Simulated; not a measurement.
# N2In4F2, r2SCAN: a self-consistent calculation at fixed positions

Program: an electronic-structure code (development build), plane waves with its own PAW datasets. The cell is a known structure type with other elements put in, at an estimated volume, with no exact symmetry. It was generated, and needn't be a real material.

## Input

Lengths are in Å, energies in eV and positions fractional. Keys for the starting density, mixing and convergence are left out.

```yaml
crystal:
  lattice:
    - [0.00739529, 4.65086666, -0.06056413]
    - [4.65623344, 0.00739529, -0.00167409]
    - [2.33382158, 2.40177506, -5.61969863]
  atoms:
    - { symbol: "N", position: [0.511464, 0.47419, 0.011929] }
    - { symbol: "N", position: [0.235815, 0.737307, 0.506597] }
    - { symbol: In, position: [0.147789, 0.168371, 0.682384] }
    - { symbol: In, position: [0.898889, 0.40435, 0.176688] }
    - { symbol: In, position: [0.578672, 0.082869, 0.827888] }
    - { symbol: In, position: [0.824272, 0.825888, 0.342712] }
    - { symbol: F, position: [0.008033, 0.000682, 0.995372] }
    - { symbol: F, position: [0.728432, 0.236546, 0.517988] }
kpoints:
  mp_grid: { grid: [4, 4, 3], shift: [0.5, 0.0, 0.0] }
magnetization:
  spin_polarized: false
scf:
  occupations: { method: fermi_dirac }
  lower_state_search: "off"
hamiltonian:
  pseudopotentials: { kind: paw }
  xc: r2scan
basis:
  ecutwfc: 500
```

## Result

- Free energy: -24821.1161 eV per cell, -3102.6395 eV per atom (its zero depends on the PAW datasets)
- Energy extrapolated to zero smearing: -24821.0689 eV per cell
- Valence electrons: 76
- k-points at the start of the run: 24
- Spin: not polarised

Electrons near each atom are the smooth valence density's integral over a sphere (radii in Å: N 1.02, In 1.40, F 0.96). The spheres may overlap, only waves up to 11 Å⁻¹ are summed, and the values aren't ionic charges.

| Atom | Electrons |
|---|---|
| N 1 | 4.46 |
| N 2 | 4.46 |
| In 3 | 12.26 |
| In 4 | 11.88 |
| In 5 | 12.33 |
| In 6 | 11.83 |
| F 7 | 7.01 |
| F 8 | 7.05 |

Long-wave Fourier components of the smooth valence density, as its integral over the cell times exp(-iG·r), in electrons:

| h k l | d, Å | Re | Im |
|---|---|---|---|
| 0 0 1 | 5.587 | -0.47 | 1.38 |
| 1 0 1 | 4.333 | 11.8 | -11.0 |
| 0 1 1 | 4.299 | 12.3 | 10.8 |
| 0 1 0 | 4.297 | 11.6 | -12.5 |
| 1 0 0 | 4.254 | 10.7 | 12.9 |
| 1 1 1 | 3.295 | 0.13 | -2.23 |
| 1 -1 0 | 3.285 | -0.16 | -0.76 |
| 1 0 2 | 2.945 | -11.7 | -11.1 |
| 0 1 2 | 2.910 | -13.4 | 15.0 |
| 0 1 -1 | 2.908 | -12.3 | -15.0 |
| 1 0 -1 | 2.871 | -12.6 | 9.71 |
| 1 1 2 | 2.862 | 3.35 | -0.15 |
| 1 -1 1 | 2.854 | 2.54 | -1.55 |
| 1 1 0 | 2.815 | 3.54 | 0.26 |

This state isn't known to be the ground state.
